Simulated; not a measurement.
# Ba2Mg7AlGe6, a composed functional: a self-consistent calculation at fixed positions

Program: an electronic-structure code (development build), plane waves with its own PAW datasets. The cell is a crystal's, with a point defect. It was generated, and needn't be a real material.

## Input

Lengths are in Å, energies in eV and positions fractional. Keys for the starting density, mixing and convergence are left out.

```yaml
crystal:
  lattice:
    - [9.322441, -0.173396, -0.156012]
    - [-0.086698, 4.574522, 0.048836]
    - [-0.147241, 0.092182, 8.626175]
  atoms:
    - { symbol: Ba, position: [0.001489, 0.990854, 0.993536] }
    - { symbol: Ba, position: [0.498082, 0.000844, 0.000743] }
    - { symbol: Mg, position: [0.999266, 0.501488, 0.31571] }
    - { symbol: Mg, position: [0.502731, 0.496572, 0.313648] }
    - { symbol: Mg, position: [0.247364, 0.009156, 0.315991] }
    - { symbol: Mg, position: [0.746765, 0.005466, 0.318524] }
    - { symbol: Al, position: [0.002746, 0.498352, 0.682773] }
    - { symbol: Mg, position: [0.504172, 0.497992, 0.68492] }
    - { symbol: Mg, position: [0.255178, 0.000721, 0.683095] }
    - { symbol: Mg, position: [0.750411, 0.014367, 0.68592] }
    - { symbol: Ge, position: [0.000635, 0.000696, 0.499746] }
    - { symbol: Ge, position: [0.496569, 0.992642, 0.493343] }
    - { symbol: Ge, position: [0.246358, 0.498306, 0.144228] }
    - { symbol: Ge, position: [0.745667, 0.504448, 0.151752] }
    - { symbol: Ge, position: [0.250885, 0.500123, 0.850635] }
    - { symbol: Ge, position: [0.752768, 0.51131, 0.844786] }
kpoints:
  mp_grid: { grid: [2, 4, 2], shift: [0.5, 0.0, 0.0] }
magnetization:
  spin_polarized: false
scf:
  occupations: { method: fermi_dirac, width: 0.0235 }
  lower_state_search: "off"
hamiltonian:
  pseudopotentials: { kind: paw }
  xc: { exchange: r2scan, correlation: pbesol }
basis:
  ecutwfc: 500
```

## Result

- Free energy: -51847.2374 eV per cell, -3240.4523 eV per atom (its zero depends on the PAW datasets)
- Energy extrapolated to zero smearing: -51847.2356 eV per cell
- Valence electrons: 177
- k-points at the start of the run: 8
- Spin: not polarised

Electrons near each atom are the smooth valence density's integral over a sphere (radii in Å: Ba 1.40, Mg 1.40, Al 1.40, Ge 1.40). The spheres may overlap, only waves up to 11 Å⁻¹ are summed, and the values aren't ionic charges.

| Atom | Electrons |
|---|---|
| Ba 1 | 7.38 |
| Ba 2 | 7.38 |
| Mg 3 | 8.91 |
| Mg 4 | 8.95 |
| Mg 5 | 8.94 |
| Mg 6 | 8.95 |
| Al 7 | 1.88 |
| Mg 8 | 8.93 |
| Mg 9 | 8.93 |
| Mg 10 | 8.94 |
| Ge 11 | 13.06 |
| Ge 12 | 13.10 |
| Ge 13 | 13.10 |
| Ge 14 | 13.09 |
| Ge 15 | 13.09 |
| Ge 16 | 13.08 |

Long-wave Fourier components of the smooth valence density, as its integral over the cell times exp(-iG·r), in electrons:

| h k l | d, Å | Re | Im |
|---|---|---|---|
| 1 0 0 | 9.314 | -7.19 | -0.12 |
| 0 0 1 | 8.621 | -5.70 | -6.22 |
| 1 0 -1 | 6.434 | 2.86 | 4.62 |
| 1 0 1 | 6.224 | 2.76 | -6.32 |
| 2 0 0 | 4.657 | -18.5 | -0.92 |
| 0 1 0 | 4.571 | -4.86 | 0.09 |
| 0 0 2 | 4.311 | -19.7 | 6.06 |
| 1 -1 0 | 4.165 | 7.12 | -0.87 |
| 2 0 -1 | 4.155 | -33.9 | 6.50 |
| 0 1 1 | 4.073 | -42.1 | 6.78 |
| 1 1 0 | 4.045 | 5.69 | -0.68 |
| 2 0 1 | 4.042 | -37.9 | -7.47 |
| 0 1 -1 | 4.005 | -41.0 | -4.70 |
| 1 0 -2 | 3.962 | 5.35 | -7.40 |

This state isn't known to be the ground state.
